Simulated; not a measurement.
# Cu2O2, r2SCAN: a self-consistent calculation at fixed positions

Program: an electronic-structure code (development build), plane waves with its own PAW datasets. The cell is a known structure type with other elements put in, at an estimated volume. It was generated, and needn't be a real material.

## Input

Lengths are in Å, energies in eV and positions fractional. Keys for the starting density, mixing and convergence are left out.

```yaml
crystal:
  lattice:
    - [4.30402144, 2.15201072, 2.15201072]
    - [2.15201072, 4.30402144, 2.15201072]
    - [2.15201072, 2.15201072, 4.30402144]
  atoms:
    - { symbol: Cu, position: [0.0, 0.0, 0.0], spin: 1.0 }
    - { symbol: Cu, position: [0.5, 0.5, 0.5], spin: 1.0 }
    - { symbol: O, position: [0.25, 0.25, 0.25] }
    - { symbol: O, position: [0.75, 0.75, 0.75] }
kpoints:
  mp_grid: { grid: [7, 7, 7], shift: [0.0, 0.0, 0.0] }
magnetization:
  spin_polarized: true
scf:
  occupations: { method: fermi_dirac }
hamiltonian:
  pseudopotentials: { kind: paw }
  xc: r2scan
basis:
  ecutwfc: 500
```

## Result

- Free energy: -14396.7064 eV per cell, -3599.1766 eV per atom (its zero depends on the PAW datasets)
- Energy extrapolated to zero smearing: -14396.6759 eV per cell
- Valence electrons: 50
- k-points at the start of the run: 44
- Spin: collinear
- Total spin moment of the cell: about 1.9 μB

Electrons near each atom are the smooth valence density's integral over a sphere (radii in Å: Cu 1.40, O 0.95). The spheres may overlap, only waves up to 11 Å⁻¹ are summed, and the values aren't ionic charges. The spin moments are the program's own, from other spheres that don't overlap.

| Atom | Electrons | Spin moment, μB |
|---|---|---|
| Cu 1 | 18.53 | 0.63 |
| Cu 2 | 18.53 | 0.63 |
| O 3 | 5.69 | 0.36 |
| O 4 | 5.69 | 0.36 |

Long-wave Fourier components of the smooth valence density, as its integral over the cell times exp(-iG·r), in electrons:

| h k l | d, Å | Re | Im |
|---|---|---|---|
| 0 1 1 | 2.485 | 18.7 | 0.00 |
| 1 0 1 | 2.485 | 18.7 | 0.00 |
| 1 1 0 | 2.485 | 18.7 | 0.00 |
| 2 2 2 | 2.485 | 18.7 | 0.00 |
| 1 1 2 | 2.152 | 30.7 | 0.00 |
| 1 2 1 | 2.152 | 30.7 | 0.00 |
| 2 1 1 | 2.152 | 30.7 | 0.00 |
| 0 1 -1 | 1.522 | 21.3 | 0.00 |
| 1 0 -1 | 1.522 | 21.3 | 0.00 |
| 1 -1 0 | 1.522 | 21.3 | 0.00 |
| 2 3 3 | 1.522 | 21.3 | 0.00 |
| 3 2 3 | 1.522 | 21.3 | 0.00 |
| 3 3 2 | 1.522 | 21.3 | 0.00 |
| 0 0 2 | 1.298 | 11.9 | 0.00 |

This state isn't known to be the ground state.
